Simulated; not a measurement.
# ScMn4Al8, a composed functional: a self-consistent calculation at fixed positions

Program: an electronic-structure code (development build), plane waves with its own PAW datasets. The cell is a crystal's, with a point defect. It was generated, and needn't be a real material.

## Input

Lengths are in Å, energies in eV and positions fractional. Keys for the starting density, mixing and convergence are left out.

```yaml
crystal:
  lattice:
    - [-0.047488, -0.003386, 5.033215]
    - [4.372861, -4.350737, 2.478396]
    - [4.450728, 4.381117, -2.560686]
  atoms:
    - { symbol: Sc, position: [0.026372, 0.969517, 0.991707] }
    - { symbol: Mn, position: [0.494289, 0.027052, 0.515647] }
    - { symbol: Al, position: [0.465717, 0.507036, 0.970527] }
    - { symbol: Mn, position: [0.011455, 0.979656, 0.503618] }
    - { symbol: Mn, position: [0.982873, 0.491714, 0.971198] }
    - { symbol: Al, position: [0.482117, 0.788567, 0.763676] }
    - { symbol: Mn, position: [0.340882, 0.245505, 0.840261] }
    - { symbol: Al, position: [0.501413, 0.21554, 0.223646] }
    - { symbol: Al, position: [0.730501, 0.769041, 0.193242] }
    - { symbol: Al, position: [0.999529, 0.333674, 0.350302] }
    - { symbol: Al, position: [0.323047, 0.67241, 0.313541] }
    - { symbol: Al, position: [0.968259, 0.654603, 0.646902] }
    - { symbol: Al, position: [0.665601, 0.324451, 0.639861] }
kpoints:
  mp_grid: { grid: [4, 3, 3], shift: [0.5, 0.0, 0.0] }
magnetization:
  spin_polarized: false
scf:
  occupations: { method: fermi_dirac }
  lower_state_search: "off"
hamiltonian:
  pseudopotentials: { kind: paw }
  xc: { exchange: { pbe: 0.66, rpbe: 0.34 }, correlation: pbe }
basis:
  ecutwfc: 420
```

## Result

- Free energy: -22047.5837 eV per cell, -1695.9680 eV per atom (its zero depends on the PAW datasets)
- Energy extrapolated to zero smearing: -22047.3803 eV per cell
- Valence electrons: 95
- k-points at the start of the run: 18
- Spin: not polarised

Electrons near each atom are the smooth valence density's integral over a sphere (radii in Å: Sc 1.40, Mn 1.40, Al 1.40). The spheres may overlap, only waves up to 11 Å⁻¹ are summed, and the values aren't ionic charges.

| Atom | Electrons |
|---|---|
| Sc 1 | 9.50 |
| Mn 2 | 14.84 |
| Al 3 | 3.01 |
| Mn 4 | 14.81 |
| Mn 5 | 14.94 |
| Al 6 | 2.52 |
| Mn 7 | 14.89 |
| Al 8 | 2.47 |
| Al 9 | 2.38 |
| Al 10 | 2.18 |
| Al 11 | 2.26 |
| Al 12 | 2.33 |
| Al 13 | 2.30 |

Long-wave Fourier components of the smooth valence density, as its integral over the cell times exp(-iG·r), in electrons:

| h k l | d, Å | Re | Im |
|---|---|---|---|
| 0 0 1 | 6.226 | 1.64 | 14.3 |
| 0 1 0 | 6.184 | 18.0 | -11.1 |
| 0 1 1 | 4.411 | -19.1 | -4.91 |
| 1 0 -1 | 4.407 | 5.88 | -0.53 |
| 0 1 -1 | 4.364 | -38.1 | -4.11 |
| 1 1 -1 | 4.362 | -5.14 | 10.3 |
| 1 0 0 | 4.357 | 10.7 | -10.7 |
| 1 1 0 | 4.337 | -14.1 | 7.25 |
| 1 0 -2 | 3.133 | 10.3 | 1.50 |
| 1 -1 -1 | 3.120 | -4.43 | -6.16 |
| 0 0 2 | 3.113 | 31.2 | 11.2 |
| 1 1 -2 | 3.108 | 4.55 | 7.57 |
| 1 -1 0 | 3.094 | 3.85 | -13.1 |
| 0 2 0 | 3.092 | 23.9 | 2.13 |

This state isn't known to be the ground state.
